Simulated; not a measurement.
# MgLiGaAu, LDA with spin-orbit coupling: a self-consistent calculation at fixed positions

Program: an electronic-structure code (development build), plane waves with its own PAW datasets. The cell is a known structure type with other elements put in, at an estimated volume, with no exact symmetry. It was generated, and needn't be a real material.

## Input

Lengths are in Å, energies in eV and positions fractional. Keys for the starting density, mixing and convergence are left out.

```yaml
crystal:
  lattice:
    - [0.04126593, 3.11773472, 3.07382796]
    - [3.09951507, 0.05292719, 3.0621667]
    - [3.17508071, 3.18164011, -0.02263946]
  atoms:
    - { symbol: Mg, position: [0.543546, 0.46905, 0.520428] }
    - { symbol: Li, position: [0.810942, 0.800055, 0.691524] }
    - { symbol: Ga, position: [0.083527, 0.970151, 0.940301] }
    - { symbol: Au, position: [0.241639, 0.257463, 0.22993] }
kpoints:
  mp_grid: { grid: [5, 5, 5], shift: [0.0, 0.0, 0.5] }
magnetization:
  noncollinear: true
  spin_orbit: true
scf:
  occupations: { method: fermi_dirac, width: 0.0424 }
hamiltonian:
  pseudopotentials: { kind: paw_fr }
  xc: lda
basis:
  ecutwfc: 420
```

## Result

- Free energy: -18713.0662 eV per cell, -4678.2665 eV per atom (its zero depends on the PAW datasets)
- Energy extrapolated to zero smearing: -18713.0644 eV per cell
- Valence electrons: 45
- k-points at the start of the run: 63
- Spin: spinor wavefunctions, with every site's spin moment under 0.01 μB

Electrons near each atom are the smooth valence density's integral over a sphere (radii in Å: Mg 1.40, Li 1.40, Ga 1.40, Au 1.40). The spheres may overlap, only waves up to 11 Å⁻¹ are summed, and the values aren't ionic charges.

| Atom | Electrons |
|---|---|
| Mg 1 | 9.26 |
| Li 2 | 3.02 |
| Ga 3 | 12.22 |
| Au 4 | 18.13 |

Long-wave Fourier components of the smooth valence density, as its integral over the cell times exp(-iG·r), in electrons:

| h k l | d, Å | Re | Im |
|---|---|---|---|
| 0 0 1 | 3.648 | 2.64 | -6.87 |
| 1 1 1 | 3.613 | -0.02 | 13.4 |
| 1 0 0 | 3.551 | 2.72 | -14.3 |
| 0 1 0 | 3.533 | 2.25 | -11.0 |
| 1 0 1 | 3.122 | 2.03 | -6.37 |
| 0 1 1 | 3.115 | 1.12 | 4.40 |
| 1 1 0 | 3.079 | 2.48 | -2.47 |
| 1 1 2 | 2.247 | 22.3 | 3.16 |
| 1 0 -1 | 2.202 | 19.8 | -8.33 |
| 0 1 -1 | 2.196 | 22.1 | -1.81 |
| 2 1 1 | 2.189 | 20.9 | -5.80 |
| 1 2 1 | 2.178 | 22.4 | 1.32 |
| 1 -1 0 | 2.165 | 20.3 | -6.83 |
| 1 0 2 | 1.903 | 0.24 | 9.00 |

This state isn't known to be the ground state.
